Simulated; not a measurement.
# F6Tl2KCr, r2SCAN: a self-consistent calculation at fixed positions

Program: an electronic-structure code (development build), plane waves with its own PAW datasets. The cell is a known structure type with other elements put in, then strained and with its atoms displaced. It was generated, and needn't be a real material.

## Input

Lengths are in Å, energies in eV and positions fractional. Keys for the starting density, mixing and convergence are left out.

```yaml
crystal:
  lattice:
    - [-0.00261, 4.259614, 4.252756]
    - [4.241725, -0.008368, 4.258514]
    - [4.236911, 4.260559, -0.003555]
  atoms:
    - { symbol: F, position: [0.756335, 0.218058, 0.229073] }
    - { symbol: F, position: [0.188998, 0.795779, 0.215502] }
    - { symbol: F, position: [0.231161, 0.758612, 0.781933] }
    - { symbol: F, position: [0.790447, 0.188216, 0.799223] }
    - { symbol: F, position: [0.220756, 0.216873, 0.756109] }
    - { symbol: F, position: [0.75649, 0.825559, 0.214378] }
    - { symbol: Tl, position: [0.267882, 0.253823, 0.247807] }
    - { symbol: Tl, position: [0.752475, 0.73991, 0.772842] }
    - { symbol: K, position: [0.473481, 0.511245, 0.494024] }
    - { symbol: Cr, position: [0.995949, 0.029414, 0.958115] }
kpoints:
  mp_grid: { grid: [4, 4, 4], shift: [0.0, 0.0, 0.0] }
magnetization:
  spin_polarized: false
scf:
  occupations: { method: fermi_dirac }
  lower_state_search: "off"
hamiltonian:
  pseudopotentials: { kind: paw }
  xc: r2scan
basis:
  ecutwfc: 500
```

## Result

- Free energy: -32705.2376 eV per cell, -3270.5238 eV per atom (its zero depends on the PAW datasets)
- Energy extrapolated to zero smearing: -32705.0651 eV per cell
- Valence electrons: 91
- k-points at the start of the run: 36
- Spin: not polarised

Electrons near each atom are the smooth valence density's integral over a sphere (radii in Å: F 0.96, Tl 1.40, K 1.40, Cr 1.40). The spheres may overlap, only waves up to 11 Å⁻¹ are summed, and the values aren't ionic charges.

| Atom | Electrons |
|---|---|
| F 1 | 6.74 |
| F 2 | 6.75 |
| F 3 | 6.76 |
| F 4 | 6.94 |
| F 5 | 6.81 |
| F 6 | 6.76 |
| Tl 7 | 11.12 |
| Tl 8 | 11.11 |
| K 9 | 8.02 |
| Cr 10 | 15.97 |

Long-wave Fourier components of the smooth valence density, as its integral over the cell times exp(-iG·r), in electrons:

| h k l | d, Å | Re | Im |
|---|---|---|---|
| 0 1 0 | 4.920 | 13.8 | -1.76 |
| 0 0 1 | 4.912 | 12.9 | 2.38 |
| 1 0 0 | 4.911 | 10.3 | -0.44 |
| 1 1 1 | 4.907 | 14.8 | 0.74 |
| 1 0 1 | 4.264 | 13.4 | 8.67 |
| 1 1 0 | 4.257 | 12.8 | 3.21 |
| 0 1 1 | 4.241 | 11.9 | 0.54 |
| 0 1 -1 | 3.016 | 19.6 | -0.86 |
| 2 1 1 | 3.010 | 19.5 | -0.64 |
| 1 -1 0 | 3.010 | 18.9 | 4.41 |
| 1 2 1 | 3.005 | 20.0 | -1.02 |
| 1 1 2 | 3.004 | 18.2 | 2.49 |
| 1 0 -1 | 3.004 | 17.3 | -0.84 |
| 1 -1 1 | 2.573 | -0.05 | 3.84 |

This state isn't known to be the ground state.
